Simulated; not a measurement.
# O6Pb2Fe2Sr4, r2SCAN: a self-consistent calculation at fixed positions

Program: an electronic-structure code (development build), plane waves with its own PAW datasets. The cell is a known structure type with other elements put in, at an estimated volume. It was generated, and needn't be a real material.

## Input

Lengths are in Å, energies in eV and positions fractional. Keys for the starting density, mixing and convergence are left out.

```yaml
crystal:
  lattice:
    - [3.908144, 0.0, 0.0]
    - [0.0, 3.908144, 0.0]
    - [0.0, 0.0, 15.064655]
  atoms:
    - { symbol: O, position: [0.75, 0.25, 0.21771] }
    - { symbol: O, position: [0.25, 0.75, 0.21771] }
    - { symbol: O, position: [0.25, 0.75, 0.78229] }
    - { symbol: O, position: [0.75, 0.25, 0.78229] }
    - { symbol: Pb, position: [0.75, 0.75, 0.4158] }
    - { symbol: Pb, position: [0.25, 0.25, 0.5842] }
    - { symbol: Fe, position: [0.75, 0.75, 0.19566] }
    - { symbol: Fe, position: [0.25, 0.25, 0.80434] }
    - { symbol: Sr, position: [0.25, 0.25, 0.3252] }
    - { symbol: Sr, position: [0.75, 0.75, 0.6748] }
    - { symbol: O, position: [0.75, 0.75, 0.0707] }
    - { symbol: O, position: [0.25, 0.25, 0.9293] }
    - { symbol: Sr, position: [0.25, 0.25, 0.091] }
    - { symbol: Sr, position: [0.75, 0.75, 0.909] }
kpoints:
  mp_grid: { grid: [5, 5, 2], shift: [0.0, 0.0, 0.0] }
magnetization:
  spin_polarized: false
scf:
  occupations: { method: fermi_dirac }
  lower_state_search: "off"
hamiltonian:
  pseudopotentials: { kind: paw }
  xc: r2scan
basis:
  ecutwfc: 500
```

## Result

- Free energy: -50452.6524 eV per cell, -3603.7609 eV per atom (its zero depends on the PAW datasets)
- Energy extrapolated to zero smearing: -50452.4390 eV per cell
- Valence electrons: 136
- k-points at the start of the run: 12
- Spin: not polarised

Electrons near each atom are the smooth valence density's integral over a sphere (radii in Å: O 0.95, Pb 1.40, Fe 1.40, Sr 1.40). The spheres may overlap, only waves up to 11 Å⁻¹ are summed, and the values aren't ionic charges.

| Atom | Electrons |
|---|---|
| O 1 | 5.70 |
| O 2 | 5.70 |
| O 3 | 5.70 |
| O 4 | 5.70 |
| Pb 5 | 12.10 |
| Pb 6 | 12.10 |
| Fe 7 | 16.31 |
| Fe 8 | 16.31 |
| Sr 9 | 8.22 |
| Sr 10 | 8.22 |
| O 11 | 5.66 |
| O 12 | 5.66 |
| Sr 13 | 8.06 |
| Sr 14 | 8.06 |

Long-wave Fourier components of the smooth valence density, as its integral over the cell times exp(-iG·r), in electrons:

| h k l | d, Å | Re | Im |
|---|---|---|---|
| 0 0 1 | 15.065 | 10.1 | 0.00 |
| 0 0 2 | 7.532 | -27.9 | 0.00 |
| 0 0 3 | 5.022 | -21.3 | 0.00 |
| 0 1 1 | 3.783 | 20.5 | 0.00 |
| 0 1 -1 | 3.783 | -20.5 | 0.00 |
| 1 0 1 | 3.783 | 20.5 | 0.00 |
| 1 0 -1 | 3.783 | -20.5 | 0.00 |
| 0 0 4 | 3.766 | -3.79 | 0.00 |
| 0 1 2 | 3.469 | 7.03 | 0.00 |
| 0 1 -2 | 3.469 | -7.03 | 0.00 |
| 1 0 2 | 3.469 | 7.03 | 0.00 |
| 1 0 -2 | 3.469 | -7.03 | 0.00 |
| 0 1 3 | 3.084 | 4.49 | 0.00 |
| 0 1 -3 | 3.084 | -4.49 | 0.00 |

This state isn't known to be the ground state.
